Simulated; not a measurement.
# Y4Ge8Li4, PBE: a self-consistent calculation at fixed positions

Program: an electronic-structure code (development build), plane waves with its own PAW datasets. The cell is a known structure type with other elements put in, at an estimated volume. It was generated, and needn't be a real material.

## Input

Lengths are in Å, energies in eV and positions fractional. Keys for the starting density, mixing and convergence are left out.

```yaml
crystal:
  lattice:
    - [8.187832, 0.0, 0.0]
    - [0.0, 4.004086, 0.0]
    - [0.0, 0.0, 10.853853]
  atoms:
    - { symbol: "Y", position: [0.13469, 0.25, 0.36364] }
    - { symbol: "Y", position: [0.36531, 0.75, 0.86364] }
    - { symbol: "Y", position: [0.63469, 0.25, 0.13636] }
    - { symbol: "Y", position: [0.86531, 0.75, 0.63636] }
    - { symbol: Ge, position: [0.15428, 0.25, 0.68111] }
    - { symbol: Ge, position: [0.34572, 0.75, 0.18111] }
    - { symbol: Ge, position: [0.65428, 0.25, 0.81889] }
    - { symbol: Ge, position: [0.84572, 0.75, 0.31889] }
    - { symbol: Ge, position: [0.23285, 0.25, 0.06243] }
    - { symbol: Ge, position: [0.26715, 0.75, 0.56243] }
    - { symbol: Ge, position: [0.73285, 0.25, 0.43757] }
    - { symbol: Ge, position: [0.76715, 0.75, 0.93757] }
    - { symbol: Li, position: [0.489, 0.25, 0.6113] }
    - { symbol: Li, position: [0.011, 0.75, 0.1113] }
    - { symbol: Li, position: [0.989, 0.25, 0.8887] }
    - { symbol: Li, position: [0.511, 0.75, 0.3887] }
kpoints:
  mp_grid: { grid: [3, 5, 2], shift: [0.5, 0.5, 0.5] }
magnetization:
  spin_polarized: false
scf:
  occupations: { method: methfessel_paxton, width: 0.1534 }
  lower_state_search: "off"
hamiltonian:
  pseudopotentials: { kind: paw }
  xc: pbe
basis:
  ecutwfc: 420
```

## Result

- Free energy: -50582.6737 eV per cell, -3161.4171 eV per atom (its zero depends on the PAW datasets)
- Energy extrapolated to zero smearing: -50582.6686 eV per cell
- Valence electrons: 168
- k-points at the start of the run: 6
- Spin: not polarised

Electrons near each atom are the smooth valence density's integral over a sphere (radii in Å: Y 1.40, Ge 1.40, Li 1.40). The spheres may overlap, only waves up to 11 Å⁻¹ are summed, and the values aren't ionic charges.

| Atom | Electrons |
|---|---|
| Y 1 | 8.75 |
| Y 2 | 8.75 |
| Y 3 | 8.75 |
| Y 4 | 8.75 |
| Ge 5 | 12.97 |
| Ge 6 | 12.97 |
| Ge 7 | 12.97 |
| Ge 8 | 12.97 |
| Ge 9 | 12.95 |
| Ge 10 | 12.95 |
| Ge 11 | 12.95 |
| Ge 12 | 12.95 |
| Li 13 | 2.71 |
| Li 14 | 2.71 |
| Li 15 | 2.71 |
| Li 16 | 2.71 |

Long-wave Fourier components of the smooth valence density, as its integral over the cell times exp(-iG·r), in electrons:

| h k l | d, Å | Re | Im |
|---|---|---|---|
| 1 0 1 | 6.537 | -14.8 | 0.00 |
| 1 0 -1 | 6.537 | -14.8 | 0.00 |
| 0 0 2 | 5.427 | -0.14 | 0.00 |
| 1 0 2 | 4.524 | -40.3 | 0.00 |
| 1 0 -2 | 4.524 | 40.3 | 0.00 |
| 2 0 0 | 4.094 | -54.6 | 0.00 |
| 2 0 1 | 3.830 | 12.7 | 0.00 |
| 2 0 -1 | 3.830 | -12.7 | 0.00 |
| 0 1 1 | 3.757 | 8.90 | 0.00 |
| 0 1 -1 | 3.757 | -8.90 | 0.00 |
| 1 1 1 | 3.414 | -12.0 | 0.00 |
| 1 1 -1 | 3.414 | -12.0 | 0.00 |
| 1 -1 1 | 3.414 | 12.0 | 0.00 |
| 1 -1 -1 | 3.414 | 12.0 | 0.00 |

This state isn't known to be the ground state.
